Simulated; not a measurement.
# CuLa, r2SCAN: a self-consistent calculation at fixed positions

Program: an electronic-structure code (development build), plane waves with its own PAW datasets. The cell is a known structure type with other elements put in, at an estimated volume. It was generated, and needn't be a real material.

## Input

Lengths are in Å, energies in eV and positions fractional. Keys for the starting density, mixing and convergence are left out.

```yaml
crystal:
  lattice:
    - [3.60283, 0.0, 0.0]
    - [0.0, 3.60283, 0.0]
    - [0.0, 0.0, 3.60283]
  atoms:
    - { symbol: Cu, position: [0.0, 0.0, 0.0] }
    - { symbol: La, position: [0.5, 0.5, 0.5] }
kpoints:
  mp_grid: { grid: [5, 5, 5], shift: [0.0, 0.0, 0.0] }
magnetization:
  spin_polarized: false
scf:
  occupations: { method: cold, width: 0.0691 }
  lower_state_search: "off"
hamiltonian:
  pseudopotentials: { kind: paw }
  xc: r2scan
basis:
  ecutwfc: 500
```

## Result

- Free energy: -12896.0959 eV per cell, -6448.0479 eV per atom (its zero depends on the PAW datasets)
- Energy extrapolated to zero smearing: -12896.0942 eV per cell
- Valence electrons: 30
- k-points at the start of the run: 10
- Spin: not polarised

Electrons near each atom are the smooth valence density's integral over a sphere (radii in Å: Cu 1.40, La 1.40). The spheres may overlap, only waves up to 11 Å⁻¹ are summed, and the values aren't ionic charges.

| Atom | Electrons |
|---|---|
| Cu 1 | 18.43 |
| La 2 | 8.32 |

Long-wave Fourier components of the smooth valence density, as the integral over the cell of the density times exp(-iG·r), in electrons:

| h k l | d, Å | Re | Im |
|---|---|---|---|
| 0 0 1 | 3.603 | 10.5 | 0.00 |
| 0 1 0 | 3.603 | 10.5 | 0.00 |
| 1 0 0 | 3.603 | 10.5 | 0.00 |
| 0 1 1 | 2.548 | 16.3 | 0.00 |
| 0 1 -1 | 2.548 | 16.3 | 0.00 |
| 1 0 1 | 2.548 | 16.3 | 0.00 |
| 1 0 -1 | 2.548 | 16.3 | 0.00 |
| 1 1 0 | 2.548 | 16.3 | 0.00 |
| 1 -1 0 | 2.548 | 16.3 | 0.00 |
| 1 1 1 | 2.080 | 9.89 | 0.00 |
| 1 1 -1 | 2.080 | 9.89 | 0.00 |
| 1 -1 1 | 2.080 | 9.89 | 0.00 |
| 1 -1 -1 | 2.080 | 9.89 | 0.00 |
| 0 0 2 | 1.801 | 11.2 | 0.00 |

This state isn't known to be the ground state.
